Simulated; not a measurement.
# GeK2Cl6, BLYP: a self-consistent calculation at fixed positions

Program: an electronic-structure code (development build), plane waves with its own PAW datasets. The cell is a known structure type with other elements put in, then strained and with its atoms displaced. It was generated, and needn't be a real material.

## Input

Lengths are in Å, energies in eV and positions fractional. Keys for the starting density, mixing and convergence are left out.

```yaml
crystal:
  lattice:
    - [0.003507, 4.910981, 4.904287]
    - [4.910699, 0.002296, 4.905498]
    - [4.909992, 4.911485, 0.003003]
  atoms:
    - { symbol: Ge, position: [0.998622, 0.008291, 0.998074] }
    - { symbol: K, position: [0.237478, 0.270421, 0.252773] }
    - { symbol: K, position: [0.765077, 0.775604, 0.725614] }
    - { symbol: Cl, position: [0.747032, 0.243461, 0.255748] }
    - { symbol: Cl, position: [0.219008, 0.760934, 0.249571] }
    - { symbol: Cl, position: [0.242205, 0.787613, 0.759334] }
    - { symbol: Cl, position: [0.772463, 0.214552, 0.782755] }
    - { symbol: Cl, position: [0.197785, 0.226552, 0.790493] }
    - { symbol: Cl, position: [0.760224, 0.777626, 0.239179] }
kpoints:
  mp_grid: { grid: [3, 3, 3], shift: [0.5, 0.5, 0.5] }
magnetization:
  spin_polarized: false
scf:
  occupations: { method: fermi_dirac }
  lower_state_search: "off"
hamiltonian:
  pseudopotentials: { kind: paw }
  xc: blyp
basis:
  ecutwfc: 420
```

## Result

- Free energy: -13910.8265 eV per cell, -1545.6474 eV per atom (its zero depends on the PAW datasets)
- Energy extrapolated to zero smearing: -13910.8265 eV per cell
- Valence electrons: 74
- k-points at the start of the run: 14
- Spin: not polarised

Electrons near each atom are the smooth valence density's integral over a sphere (radii in Å: Ge 1.40, K 1.40, Cl 1.28). The spheres may overlap, only waves up to 11 Å⁻¹ are summed, and the values aren't ionic charges.

| Atom | Electrons |
|---|---|
| Ge 1 | 13.57 |
| K 2 | 7.78 |
| K 3 | 7.79 |
| Cl 4 | 6.23 |
| Cl 5 | 6.24 |
| Cl 6 | 6.27 |
| Cl 7 | 6.31 |
| Cl 8 | 6.39 |
| Cl 9 | 6.24 |

Long-wave Fourier components of the smooth valence density, as its integral over the cell times exp(-iG·r), in electrons:

| h k l | d, Å | Re | Im |
|---|---|---|---|
| 1 1 1 | 5.670 | 17.1 | -0.47 |
| 0 1 0 | 5.666 | 17.5 | -0.66 |
| 0 0 1 | 5.665 | 14.1 | -0.36 |
| 1 0 0 | 5.665 | 17.7 | 0.52 |
| 1 0 1 | 4.910 | 9.24 | 0.47 |
| 0 1 1 | 4.909 | 8.94 | 0.74 |
| 1 1 0 | 4.903 | 9.68 | 0.81 |
| 1 1 2 | 3.472 | 13.4 | 1.21 |
| 1 2 1 | 3.470 | 13.7 | -1.19 |
| 1 -1 0 | 3.470 | 13.3 | 2.67 |
| 2 1 1 | 3.470 | 14.0 | -3.38 |
| 0 1 -1 | 3.469 | 13.5 | -5.57 |
| 1 0 -1 | 3.468 | 13.5 | -2.29 |
| 2 1 2 | 2.961 | 9.39 | 0.07 |

This state isn't known to be the ground state.
